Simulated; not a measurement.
# Mn2Lu4Se8, revPBE: a self-consistent calculation at fixed positions

Program: an electronic-structure code (development build), plane waves with its own PAW datasets. The cell is a known structure type with other elements put in, then strained and with its atoms displaced. It was generated, and needn't be a real material.

## Input

Lengths are in Å, energies in eV and positions fractional. Keys for the starting density, mixing and convergence are left out.

```yaml
crystal:
  lattice:
    - [-0.030563, 5.69179, 5.648734]
    - [5.688091, -0.013672, 5.631843]
    - [5.696226, 5.683033, -0.021806]
  atoms:
    - { symbol: Mn, position: [0.029526, 0.001564, 0.986581] }
    - { symbol: Mn, position: [0.227083, 0.257212, 0.251481] }
    - { symbol: Lu, position: [0.609654, 0.639344, 0.621575] }
    - { symbol: Lu, position: [0.134183, 0.617316, 0.625398] }
    - { symbol: Lu, position: [0.627163, 0.61034, 0.122107] }
    - { symbol: Lu, position: [0.594851, 0.141356, 0.638318] }
    - { symbol: Se, position: [0.366807, 0.396415, 0.333837] }
    - { symbol: Se, position: [0.392734, 0.865504, 0.869654] }
    - { symbol: Se, position: [0.373573, 0.392173, 0.883842] }
    - { symbol: Se, position: [0.878506, 0.353804, 0.891311] }
    - { symbol: Se, position: [0.886067, 0.35814, 0.390304] }
    - { symbol: Se, position: [0.88183, 0.887701, 0.835838] }
    - { symbol: Se, position: [0.380416, 0.877271, 0.349123] }
    - { symbol: Se, position: [0.87402, 0.884197, 0.384235] }
kpoints:
  mp_grid: { grid: [3, 3, 3], shift: [0.5, 0.5, 0.5] }
magnetization:
  spin_polarized: false
scf:
  occupations: { method: gaussian, width: 0.0235 }
  lower_state_search: "off"
hamiltonian:
  pseudopotentials: { kind: paw }
  xc: revpbe
basis:
  ecutwfc: 420
```

## Result

- Free energy: -110569.1866 eV per cell, -7897.7990 eV per atom (its zero depends on the PAW datasets)
- Energy extrapolated to zero smearing: -110569.1832 eV per cell
- Valence electrons: 258
- k-points at the start of the run: 14
- Spin: not polarised

Electrons near each atom are the smooth valence density's integral over a sphere (radii in Å: Mn 1.40, Lu 1.40, Se 1.40). The spheres may overlap, only waves up to 11 Å⁻¹ are summed, and the values aren't ionic charges.

| Atom | Electrons |
|---|---|
| Mn 1 | 14.25 |
| Mn 2 | 14.52 |
| Lu 3 | 22.79 |
| Lu 4 | 22.77 |
| Lu 5 | 22.80 |
| Lu 6 | 22.79 |
| Se 7 | 15.15 |
| Se 8 | 15.25 |
| Se 9 | 15.15 |
| Se 10 | 15.14 |
| Se 11 | 15.17 |
| Se 12 | 15.08 |
| Se 13 | 15.10 |
| Se 14 | 15.05 |

Long-wave Fourier components of the smooth valence density, as its integral over the cell times exp(-iG·r), in electrons:

| h k l | d, Å | Re | Im |
|---|---|---|---|
| 1 0 0 | 6.585 | -20.9 | 9.96 |
| 0 0 1 | 6.572 | -15.4 | 19.3 |
| 0 1 0 | 6.559 | -20.0 | 15.0 |
| 1 1 1 | 6.538 | -18.1 | -20.4 |
| 0 1 1 | 5.707 | -5.91 | 1.32 |
| 1 0 1 | 5.694 | -6.01 | -3.77 |
| 1 1 0 | 5.651 | 5.72 | -3.95 |
| 1 -1 0 | 4.039 | 24.1 | 10.0 |
| 1 0 -1 | 4.029 | 21.6 | -0.71 |
| 1 1 2 | 4.023 | 25.6 | -9.22 |
| 0 1 -1 | 4.013 | 22.3 | -10.0 |
| 2 1 1 | 4.009 | 23.0 | 0.69 |
| 1 2 1 | 4.002 | 23.0 | -1.85 |
| 1 -1 -1 | 3.448 | 33.1 | 32.4 |

This state isn't known to be the ground state.
